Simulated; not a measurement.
# Co2O2, r2SCAN with spin-orbit coupling: a self-consistent calculation at fixed positions

Program: an electronic-structure code (development build), plane waves with its own PAW datasets. The cell is a known structure type with other elements put in, at an estimated volume. It was generated, and needn't be a real material.

## Input

Lengths are in Å, energies in eV and positions fractional. Keys for the starting density, mixing and convergence are left out.

```yaml
crystal:
  lattice:
    - [1.592005, 2.757432, 0.0]
    - [-1.592005, 2.757432, 0.0]
    - [0.0, 0.0, 4.965573]
  atoms:
    - { symbol: Co, position: [0.3333, 0.3334, 0.0], spin: 3, spin_axis: [0.0, 0.0, 1.0] }
    - { symbol: Co, position: [0.6666, 0.6667, 0.5], spin: -3, spin_axis: [0.0, 0.0, 1.0] }
    - { symbol: O, position: [0.3333, 0.3334, 0.375] }
    - { symbol: O, position: [0.6666, 0.6667, 0.875] }
kpoints:
  mp_grid: { grid: [6, 6, 4], shift: [0.0, 0.0, 0.5] }
magnetization:
  noncollinear: true
  spin_orbit: true
scf:
  occupations: { method: fermi_dirac, width: 0.0149 }
hamiltonian:
  pseudopotentials: { kind: paw_fr }
  xc: r2scan
basis:
  ecutwfc: 500
```

## Result

- Free energy: -11396.4609 eV per cell, -2849.1152 eV per atom (its zero depends on the PAW datasets)
- Energy extrapolated to zero smearing: -11396.4609 eV per cell
- Valence electrons: 46
- k-points at the start of the run: 42
- Spin: spinor wavefunctions
- Total spin moment of the cell: about (0.0, 0.0, 0.0) μB

Electrons near each atom are the smooth valence density's integral over a sphere (radii in Å: Co 1.39, O 0.95). The spheres may overlap, only waves up to 11 Å⁻¹ are summed, and the values aren't ionic charges. The spin moments are the program's own, under a smooth weight round each atom that overlaps its neighbours', so an atom can show some of a neighbour's spin and they needn't add up to the total.

| Atom | Electrons | Spin moment (x, y, z), μB |
|---|---|---|
| Co 1 | 17.18 | 0.00, 0.00, 2.39 |
| Co 2 | 17.18 | 0.00, 0.00, -2.39 |
| O 3 | 5.82 | 0.00, 0.00, -0.28 |
| O 4 | 5.82 | 0.00, 0.00, 0.28 |

Long-wave Fourier components of the smooth valence density, as its integral over the cell times exp(-iG·r), in electrons:

| h k l | d, Å | Re | Im |
|---|---|---|---|
| 0 1 0 | 2.757 | -16.3 | 0.01 |
| 1 0 0 | 2.757 | -16.3 | -0.01 |
| 1 1 0 | 2.757 | -16.2 | 0.00 |
| 0 0 2 | 2.483 | 22.5 | 7.87 |
| 0 1 1 | 2.411 | -4.66 | -14.5 |
| 0 1 -1 | 2.411 | 4.65 | -14.5 |
| 1 0 1 | 2.411 | -4.65 | -14.5 |
| 1 0 -1 | 2.411 | 4.66 | -14.5 |
| 1 1 1 | 2.411 | 4.66 | 14.5 |
| 1 1 -1 | 2.411 | -4.66 | 14.5 |
| 0 1 2 | 1.845 | -9.02 | -2.60 |
| 0 1 -2 | 1.845 | -9.01 | 2.61 |
| 1 0 2 | 1.845 | -9.01 | -2.61 |
| 1 0 -2 | 1.845 | -9.02 | 2.60 |

This state isn't known to be the ground state.
